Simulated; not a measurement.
# Co4N2, PBE: a self-consistent calculation at fixed positions

Program: an electronic-structure code (development build), plane waves with its own PAW datasets. The cell matches entry 1528414 of the Crystallography Open Database, at 0.974 times its volume per atom.

## Input

Lengths are in Å, energies in eV and positions fractional. Keys for the starting density, mixing and convergence are left out.

```yaml
crystal:
  lattice:
    - [2.82816, 0.0, 0.0]
    - [0.0, 4.5647, 0.0]
    - [0.0, 0.0, 4.305721]
  atoms:
    - { symbol: Co, position: [0.0, 0.325, 0.261] }
    - { symbol: Co, position: [0.5, 0.175, 0.761] }
    - { symbol: Co, position: [0.0, 0.675, 0.739] }
    - { symbol: Co, position: [0.5, 0.825, 0.239] }
    - { symbol: "N", position: [0.0, 0.0, 0.0] }
    - { symbol: "N", position: [0.5, 0.5, 0.5] }
kpoints:
  mp_grid: { grid: [6, 4, 4], shift: [0.0, 0.0, 0.0] }
magnetization:
  spin_polarized: false
scf:
  occupations: { method: tetrahedron }
  lower_state_search: "off"
hamiltonian:
  pseudopotentials: { kind: paw }
  xc: pbe
basis:
  ecutwfc: 420
```

## Result

- Free energy: -21272.0658 eV per cell, -3545.3443 eV per atom (its zero depends on the PAW datasets)
- Valence electrons: 78
- k-points at the start of the run: 36
- Spin: not polarised

Electrons near each atom are the smooth valence density's integral over a sphere (radii in Å: Co 1.39, N 1.02). The spheres may overlap, only waves up to 11 Å⁻¹ are summed, and the values aren't ionic charges.

| Atom | Electrons |
|---|---|
| Co 1 | 17.51 |
| Co 2 | 17.51 |
| Co 3 | 17.51 |
| Co 4 | 17.51 |
| N 5 | 5.16 |
| N 6 | 5.16 |

Long-wave Fourier components of the smooth valence density, as its integral over the cell times exp(-iG·r), in electrons:

| h k l | d, Å | Re | Im |
|---|---|---|---|
| 0 1 1 | 3.132 | 8.29 | 0.00 |
| 0 1 -1 | 3.132 | 8.29 | 0.00 |
| 1 1 0 | 2.404 | -14.7 | 0.00 |
| 1 -1 0 | 2.404 | -14.7 | 0.00 |
| 1 0 1 | 2.364 | 2.20 | 0.00 |
| 1 0 -1 | 2.364 | 2.20 | 0.00 |
| 0 2 0 | 2.282 | -20.0 | 0.00 |
| 0 0 2 | 2.153 | -35.7 | 0.00 |
| 1 1 1 | 2.099 | -35.5 | 0.00 |
| 1 1 -1 | 2.099 | 35.5 | 0.00 |
| 1 -1 1 | 2.099 | 35.5 | 0.00 |
| 1 -1 -1 | 2.099 | -35.5 | 0.00 |
| 0 2 1 | 2.017 | 31.1 | 0.00 |
| 0 2 -1 | 2.017 | -31.1 | 0.00 |

This state isn't known to be the ground state.
